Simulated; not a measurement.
# SbMn2Na2O6, PBE: a self-consistent calculation at fixed positions

Program: an electronic-structure code (development build), plane waves with its own PAW datasets. The cell is a crystal's, with a point defect. It was generated, and needn't be a real material.

## Input

Lengths are in Å, energies in eV and positions fractional. Keys for the starting density, mixing and convergence are left out.

```yaml
crystal:
  lattice:
    - [2.740406, 4.751284, 0.003626]
    - [2.77009, -4.768466, -0.004424]
    - [1.865671, -0.010399, -5.41087]
  atoms:
    - { symbol: Sb, position: [0.031901, 0.04238, 0.978866] }
    - { symbol: Mn, position: [0.65891, 0.302142, 0.02154] }
    - { symbol: Mn, position: [0.359346, 0.666856, 0.98142] }
    - { symbol: Na, position: [0.476668, 0.481996, 0.512922] }
    - { symbol: Na, position: [0.155891, 0.819865, 0.483071] }
    - { symbol: O, position: [0.603262, 0.901491, 0.203421] }
    - { symbol: O, position: [0.075917, 0.367263, 0.810907] }
    - { symbol: O, position: [0.327722, 0.998992, 0.827079] }
    - { symbol: O, position: [0.945652, 0.625241, 0.190561] }
    - { symbol: O, position: [0.752701, 0.746272, 0.795217] }
    - { symbol: O, position: [0.244703, 0.207831, 0.172877] }
kpoints:
  mp_grid: { grid: [4, 4, 4], shift: [0.0, 0.0, 0.0] }
magnetization:
  spin_polarized: false
scf:
  occupations: { method: fermi_dirac }
  lower_state_search: "off"
hamiltonian:
  pseudopotentials: { kind: paw }
  xc: pbe
basis:
  ecutwfc: 420
```

## Result

- Free energy: -20655.5152 eV per cell, -1877.7741 eV per atom (its zero depends on the PAW datasets)
- Energy extrapolated to zero smearing: -20655.2888 eV per cell
- Valence electrons: 99
- k-points at the start of the run: 36
- Spin: not polarised

Electrons near each atom are the smooth valence density's integral over a sphere (radii in Å: Sb 1.40, Mn 1.40, Na 1.40, O 0.95). The spheres may overlap, only waves up to 11 Å⁻¹ are summed, and the values aren't ionic charges.

| Atom | Electrons |
|---|---|
| Sb 1 | 14.68 |
| Mn 2 | 14.30 |
| Mn 3 | 14.55 |
| Na 4 | 8.36 |
| Na 5 | 8.41 |
| O 6 | 5.61 |
| O 7 | 5.84 |
| O 8 | 5.77 |
| O 9 | 5.58 |
| O 10 | 5.60 |
| O 11 | 5.84 |

Long-wave Fourier components of the smooth valence density, as its integral over the cell times exp(-iG·r), in electrons:

| h k l | d, Å | Re | Im |
|---|---|---|---|
| 0 0 1 | 5.411 | 34.5 | 1.10 |
| 1 -1 0 | 4.760 | 5.65 | -4.44 |
| 0 1 0 | 4.580 | -0.01 | 5.31 |
| 1 0 0 | 4.559 | -3.52 | -10.9 |
| 0 1 1 | 4.130 | 5.10 | -9.96 |
| 1 0 1 | 4.110 | 4.34 | 5.13 |
| 1 -1 -1 | 3.577 | 0.55 | 3.68 |
| 1 -1 1 | 3.571 | -7.94 | 10.4 |
| 0 1 -1 | 3.086 | 6.21 | -8.18 |
| 1 0 -1 | 3.081 | -2.55 | 1.78 |
| 1 1 1 | 2.719 | 11.9 | -5.29 |
| 1 -2 0 | 2.716 | 10.9 | -0.91 |
| 0 0 2 | 2.705 | 21.1 | 2.09 |
| 2 -1 0 | 2.704 | 10.3 | -7.06 |

This state isn't known to be the ground state.
